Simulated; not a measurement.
# AgI, a composed functional: a self-consistent calculation at fixed positions

Program: an electronic-structure code (development build), plane waves with its own PAW datasets. The cell is a known structure type with other elements put in, then strained and with its atoms displaced. It was generated, and needn't be a real material.

## Input

Lengths are in Å, energies in eV and positions fractional. Keys for the starting density, mixing and convergence are left out.

```yaml
crystal:
  lattice:
    - [4.155459, -0.008295, 0.120663]
    - [-0.008295, 3.919154, 0.062324]
    - [0.120663, 0.062324, 4.212059]
  atoms:
    - { symbol: Ag, position: [0.010431, 0.974106, 0.980308] }
    - { symbol: I, position: [0.463101, 0.464241, 0.481067] }
kpoints:
  mp_grid: { grid: [4, 5, 4], shift: [0.0, 0.0, 0.0] }
magnetization:
  spin_polarized: false
scf:
  occupations: { method: fermi_dirac }
  lower_state_search: "off"
hamiltonian:
  pseudopotentials: { kind: paw }
  xc: { exchange: rpw86, correlation: pbe }
basis:
  ecutwfc: 420
```

## Result

- Free energy: -15201.9853 eV per cell, -7600.9926 eV per atom (its zero depends on the PAW datasets)
- Energy extrapolated to zero smearing: -15201.9791 eV per cell
- Valence electrons: 36
- k-points at the start of the run: 42
- Spin: not polarised

Electrons near each atom are the smooth valence density's integral over a sphere (radii in Å: Ag 1.40, I 1.40). The spheres may overlap, only waves up to 11 Å⁻¹ are summed, and the values aren't ionic charges.

| Atom | Electrons |
|---|---|
| Ag 1 | 17.69 |
| I 2 | 15.01 |

Long-wave Fourier components of the smooth valence density, as its integral over the cell times exp(-iG·r), in electrons:

| h k l | d, Å | Re | Im |
|---|---|---|---|
| 0 0 1 | 4.205 | 2.36 | 0.36 |
| 1 0 0 | 4.150 | 2.70 | -3.92 |
| 0 1 0 | 3.918 | 2.55 | -0.36 |
| 1 0 1 | 3.043 | 22.3 | 4.24 |
| 0 1 1 | 2.912 | 21.1 | 6.80 |
| 1 0 -1 | 2.872 | 21.7 | -1.22 |
| 1 -1 0 | 2.857 | 21.5 | -2.69 |
| 1 1 0 | 2.841 | 20.7 | 5.40 |
| 0 1 -1 | 2.823 | 21.6 | 1.47 |
| 1 1 1 | 2.425 | 3.50 | -2.11 |
| 1 -1 1 | 2.382 | 2.42 | -2.09 |
| 1 -1 -1 | 2.344 | 1.80 | -2.66 |
| 1 1 -1 | 2.289 | 2.76 | -2.80 |
| 0 0 2 | 2.103 | 15.4 | 3.84 |

This state isn't known to be the ground state.
